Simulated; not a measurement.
# Ba2Cu4O4, r2SCANh: a self-consistent calculation at fixed positions

Program: an electronic-structure code (development build), plane waves with its own PAW datasets. The cell is strained, with displaced atoms. It was generated, and needn't be a real material.

## Input

Lengths are in Å, energies in eV and positions fractional. Keys for the starting density, mixing and convergence are left out.

```yaml
crystal:
  lattice:
    - [-0.007256, 5.692231, 0.006185]
    - [5.695864, -0.007256, -0.000799]
    - [2.845006, 2.837048, -5.014758]
  atoms:
    - { symbol: Ba, position: [0.899297, 0.119179, 0.72456] }
    - { symbol: Ba, position: [0.086844, 0.885171, 0.229823] }
    - { symbol: Cu, position: [0.469194, 0.499519, 0.024783] }
    - { symbol: Cu, position: [0.456349, 0.978829, 0.49245] }
    - { symbol: Cu, position: [0.034113, 0.514492, 0.98408] }
    - { symbol: Cu, position: [0.471569, 0.441999, 0.526901] }
    - { symbol: O, position: [0.392302, 0.133448, 0.713979] }
    - { symbol: O, position: [0.093045, 0.330631, 0.235545] }
    - { symbol: O, position: [0.595816, 0.878264, 0.263406] }
    - { symbol: O, position: [0.794347, 0.579851, 0.846203] }
kpoints:
  mp_grid: { grid: [2, 2, 2], shift: [0, 0, 0] }
magnetization:
  spin_polarized: false
scf:
  occupations: { method: cold, width: 0.0108 }
hamiltonian:
  pseudopotentials: { kind: paw }
  xc: r2scanh
basis:
  ecutwfc: 500
```

## Result

The hybrid ran on the mesh above. Its free energy and density were then corrected to a 4×4×4 mesh, by adding the change that an r2SCAN run showed between the two meshes.

- Free energy: -40725.5693 eV per cell, -4072.5569 eV per atom (its zero depends on the PAW datasets)
- Valence electrons: 120
- k-points at the start of the run: 8
- Spin: not polarised

Electrons near each atom are the smooth valence density's integral over a sphere (radii in Å: Ba 1.40, Cu 1.40, O 0.95). The spheres may overlap, only waves up to 11 Å⁻¹ are summed, and the values aren't ionic charges.

| Atom | Electrons |
|---|---|
| Ba 1 | 7.41 |
| Ba 2 | 7.37 |
| Cu 3 | 19.68 |
| Cu 4 | 19.40 |
| Cu 5 | 19.50 |
| Cu 6 | 19.71 |
| O 7 | 5.96 |
| O 8 | 5.84 |
| O 9 | 5.74 |
| O 10 | 5.83 |

Long-wave Fourier components of the smooth valence density, as the integral over the cell of the density times exp(-iG·r), in electrons:

| h k l | d, Å | Re | Im |
|---|---|---|---|
| 0 0 1 | 5.017 | 1.76 | 0.01 |
| 1 0 0 | 4.956 | -25.4 | -12.1 |
| 0 1 1 | 4.954 | -29.0 | 3.74 |
| 0 1 0 | 4.953 | -23.4 | -4.85 |
| 1 0 1 | 4.947 | 27.6 | 1.93 |
| 1 -1 0 | 4.031 | 2.49 | 0.00 |
| 1 1 1 | 4.021 | -0.79 | 4.70 |
| 1 -1 -1 | 3.145 | -10.1 | 6.70 |
| 1 -1 1 | 3.140 | 11.7 | 7.06 |
| 1 1 0 | 3.140 | -9.75 | 3.88 |
| 1 1 2 | 3.136 | 11.5 | -4.29 |
| 1 0 -1 | 2.887 | 33.6 | 3.45 |
| 0 1 2 | 2.885 | -39.6 | 3.33 |
| 0 1 -1 | 2.884 | -38.2 | 9.98 |

This state isn't known to be the ground state.
